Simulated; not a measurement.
# Eu2O2I2, a composed functional: a self-consistent calculation at fixed positions

Program: an electronic-structure code (development build), plane waves with its own PAW datasets. The cell matches entry 1534199 of the Crystallography Open Database, at 1.042 times its volume per atom.

## Input

Lengths are in Å, energies in eV and positions fractional. Keys for the starting density, mixing and convergence are left out.

```yaml
crystal:
  lattice:
    - [4.0481, 0.0, 0.0]
    - [0.0, 4.0481, 0.0]
    - [0.0, 0.0, 9.312758]
  atoms:
    - { symbol: Eu, position: [0.0, 0.5, 0.12] }
    - { symbol: Eu, position: [0.5, 0.0, 0.88] }
    - { symbol: O, position: [0.0, 0.0, 0.0] }
    - { symbol: O, position: [0.5, 0.5, 0.0] }
    - { symbol: I, position: [0.0, 0.5, 0.675] }
    - { symbol: I, position: [0.5, 0.0, 0.325] }
kpoints:
  mp_grid: { grid: [3, 3, 1], shift: [0, 0, 0] }
magnetization:
  spin_polarized: false
scf:
  occupations: { method: fermi_dirac }
hamiltonian:
  pseudopotentials: { kind: paw }
  xc: { preset: r2scan0, exx: 0.38 }
basis:
  ecutwfc: 500
```

## Result

The hybrid ran on the mesh above. Its free energy and density were then corrected to a 5×5×2 mesh, by adding the change that an r2SCAN run showed between the two meshes.

- Free energy: -33742.1164 eV per cell, -5623.6861 eV per atom (its zero depends on the PAW datasets)
- Valence electrons: 80
- Spin: not polarised

Electrons near each atom are the smooth valence density's integral over a sphere (radii in Å: Eu 1.40, O 0.95, I 1.40). The spheres may overlap, only waves up to 11 Å⁻¹ are summed, and the values aren't ionic charges.

| Atom | Electrons |
|---|---|
| Eu 1 | 14.56 |
| Eu 2 | 14.56 |
| O 3 | 5.79 |
| O 4 | 5.79 |
| I 5 | 15.16 |
| I 6 | 15.16 |

Long-wave Fourier components of the smooth valence density, as its integral over the cell times exp(-iG·r), in electrons:

| h k l | d, Å | Re | Im |
|---|---|---|---|
| 0 0 1 | 9.313 | 20.0 | 0.00 |
| 0 0 2 | 4.656 | -3.11 | 0.00 |
| 0 1 1 | 3.712 | 0.00 | -6.08 |
| 0 1 -1 | 3.712 | 0.00 | 6.08 |
| 1 0 1 | 3.712 | 0.00 | 6.09 |
| 1 0 -1 | 3.712 | 0.00 | -6.08 |
| 0 0 3 | 3.104 | 17.5 | 0.00 |
| 0 1 2 | 3.055 | 0.01 | 35.9 |
| 0 1 -2 | 3.055 | -0.01 | -35.9 |
| 1 0 2 | 3.055 | 0.00 | -35.9 |
| 1 0 -2 | 3.055 | 0.00 | 35.9 |
| 1 1 0 | 2.862 | -28.5 | 0.00 |
| 1 -1 0 | 2.862 | -28.5 | 0.00 |
| 1 1 1 | 2.736 | 4.38 | 0.00 |

This state isn't known to be the ground state.
